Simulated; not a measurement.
# Ge8Li4Ca4, PBE: a self-consistent calculation at fixed positions

Program: an electronic-structure code (development build), plane waves with its own PAW datasets. The cell is strained, with displaced atoms. It was generated, and needn't be a real material.

## Input

Lengths are in Å, energies in eV and positions fractional. Keys for the starting density, mixing and convergence are left out.

```yaml
crystal:
  lattice:
    - [8.053849, 0.009137, 0.122057]
    - [0.004449, 3.932048, 0.005867]
    - [0.162894, 0.016078, 10.798108]
  atoms:
    - { symbol: Ge, position: [0.66796, 0.268377, 0.657336] }
    - { symbol: Ge, position: [0.837415, 0.760915, 0.172394] }
    - { symbol: Ge, position: [0.177957, 0.278955, 0.815013] }
    - { symbol: Ge, position: [0.342724, 0.757203, 0.315221] }
    - { symbol: Li, position: [0.984473, 0.270846, 0.62043] }
    - { symbol: Li, position: [0.512808, 0.701422, 0.106057] }
    - { symbol: Li, position: [0.515438, 0.27627, 0.889923] }
    - { symbol: Li, position: [0.994897, 0.759791, 0.375121] }
    - { symbol: Ge, position: [0.25164, 0.267791, 0.423813] }
    - { symbol: Ge, position: [0.285916, 0.790825, 0.942658] }
    - { symbol: Ge, position: [0.730683, 0.219878, 0.047842] }
    - { symbol: Ge, position: [0.771129, 0.756869, 0.562042] }
    - { symbol: Ca, position: [0.118132, 0.222731, 0.154737] }
    - { symbol: Ca, position: [0.365772, 0.718833, 0.619696] }
    - { symbol: Ca, position: [0.6552, 0.291075, 0.353592] }
    - { symbol: Ca, position: [0.889021, 0.766852, 0.849637] }
kpoints:
  mp_grid: { grid: [3, 5, 2], shift: [0.0, 0.5, 0.0] }
magnetization:
  spin_polarized: false
scf:
  occupations: { method: fermi_dirac }
  lower_state_search: "off"
hamiltonian:
  pseudopotentials: { kind: paw }
  xc: pbe
basis:
  ecutwfc: 420
```

## Result

- Free energy: -42453.3960 eV per cell, -2653.3373 eV per atom (its zero depends on the PAW datasets)
- Energy extrapolated to zero smearing: -42453.3139 eV per cell
- Valence electrons: 164
- k-points at the start of the run: 16
- Spin: not polarised

Electrons near each atom are the smooth valence density's integral over a sphere (radii in Å: Ge 1.40, Li 1.40, Ca 1.40). The spheres may overlap, only waves up to 11 Å⁻¹ are summed, and the values aren't ionic charges.

| Atom | Electrons |
|---|---|
| Ge 1 | 13.11 |
| Ge 2 | 13.04 |
| Ge 3 | 12.96 |
| Ge 4 | 13.08 |
| Li 5 | 2.81 |
| Li 6 | 2.84 |
| Li 7 | 2.76 |
| Li 8 | 2.76 |
| Ge 9 | 13.07 |
| Ge 10 | 12.89 |
| Ge 11 | 12.98 |
| Ge 12 | 13.13 |
| Ca 13 | 8.47 |
| Ca 14 | 8.44 |
| Ca 15 | 8.46 |
| Ca 16 | 8.42 |

Long-wave Fourier components of the smooth valence density, as its integral over the cell times exp(-iG·r), in electrons:

| h k l | d, Å | Re | Im |
|---|---|---|---|
| 0 0 1 | 10.794 | -1.44 | -2.18 |
| 1 0 0 | 8.051 | -1.54 | 1.22 |
| 1 0 1 | 6.549 | 11.9 | -0.28 |
| 1 0 -1 | 6.362 | 13.4 | -1.29 |
| 0 0 2 | 5.397 | 0.83 | -1.06 |
| 1 0 2 | 4.547 | 37.6 | 3.58 |
| 1 0 -2 | 4.422 | -49.5 | 6.78 |
| 2 0 0 | 4.026 | -57.8 | 7.35 |
| 0 1 0 | 3.932 | -0.22 | 0.20 |
| 2 0 1 | 3.810 | 12.9 | -0.52 |
| 2 0 -1 | 3.735 | -6.31 | -0.64 |
| 0 1 1 | 3.698 | 15.6 | -1.93 |
| 0 1 -1 | 3.691 | -0.52 | 3.84 |
| 0 0 3 | 3.598 | 4.40 | 6.41 |

This state isn't known to be the ground state.
